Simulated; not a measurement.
# Ti2Se2, a composed functional: a self-consistent calculation at fixed positions

Program: an electronic-structure code (development build), plane waves with its own PAW datasets. The cell is a known structure type with other elements put in, at an estimated volume. It was generated, and needn't be a real material.

## Input

Lengths are in Å, energies in eV and positions fractional. Keys for the starting density, mixing and convergence are left out.

```yaml
crystal:
  lattice:
    - [3.76185541, 0.0, 0.0]
    - [-1.88092721, 3.25786358, 0.0]
    - [0.0, 0.0, 5.5033042]
  atoms:
    - { symbol: Ti, position: [0.0, 0.0, 0.0], spin: 1.0 }
    - { symbol: Ti, position: [0.0, 0.0, 0.5], spin: 1.0 }
    - { symbol: Se, position: [0.33333, 0.66667, 0.25] }
    - { symbol: Se, position: [0.66666, 0.33333, 0.75] }
kpoints:
  mp_grid: { grid: [6, 6, 3], shift: [0, 0, 0] }
magnetization:
  spin_polarized: true
scf:
  occupations: { method: fermi_dirac }
hamiltonian:
  pseudopotentials: { kind: paw }
  xc:
    exchange: hjs_pbesol
    correlation: pbesol
    exx: { coeff: 0.19, omega: 0.275 }
basis:
  ecutwfc: 420
```

## Result

- Free energy: -15832.2947 eV per cell, -3958.0737 eV per atom (its zero depends on the PAW datasets)
- Energy extrapolated to zero smearing: -15832.2530 eV per cell
- Valence electrons: 56
- k-points at the start of the run: 14
- Spin: collinear
- Total spin moment of the cell: about 1.9 μB

Electrons near each atom are the smooth valence density's integral over a sphere (radii in Å: Ti 1.40, Se 1.40). The spheres may overlap, only waves up to 11 Å⁻¹ are summed, and the values aren't ionic charges. The spin moments are the program's own, from other spheres that don't overlap.

| Atom | Electrons | Spin moment, μB |
|---|---|---|
| Ti 1 | 11.20 | 0.69 |
| Ti 2 | 11.20 | 0.69 |
| Se 3 | 15.40 | 0.00 |
| Se 4 | 15.40 | 0.00 |

Long-wave Fourier components of the smooth valence density, as its integral over the cell times exp(-iG·r), in electrons:

| h k l | d, Å | Re | Im |
|---|---|---|---|
| 1 0 0 | 3.258 | 4.16 | 0.00 |
| 1 -1 0 | 3.258 | 4.17 | 0.00 |
| 0 1 0 | 3.258 | 4.16 | 0.00 |
| 0 1 1 | 2.804 | 18.0 | 0.00 |
| 0 1 -1 | 2.804 | -18.0 | 0.00 |
| 1 0 1 | 2.804 | -18.0 | 0.00 |
| 1 0 -1 | 2.804 | 18.0 | 0.00 |
| 1 -1 1 | 2.804 | 18.1 | 0.00 |
| 1 -1 -1 | 2.804 | -18.1 | 0.00 |
| 0 0 2 | 2.752 | -7.16 | 0.00 |
| 1 0 2 | 2.102 | 18.3 | 0.00 |
| 1 0 -2 | 2.102 | 18.3 | 0.00 |
| 1 -1 2 | 2.102 | 18.3 | 0.00 |
| 1 -1 -2 | 2.102 | 18.3 | 0.00 |

This state isn't known to be the ground state.
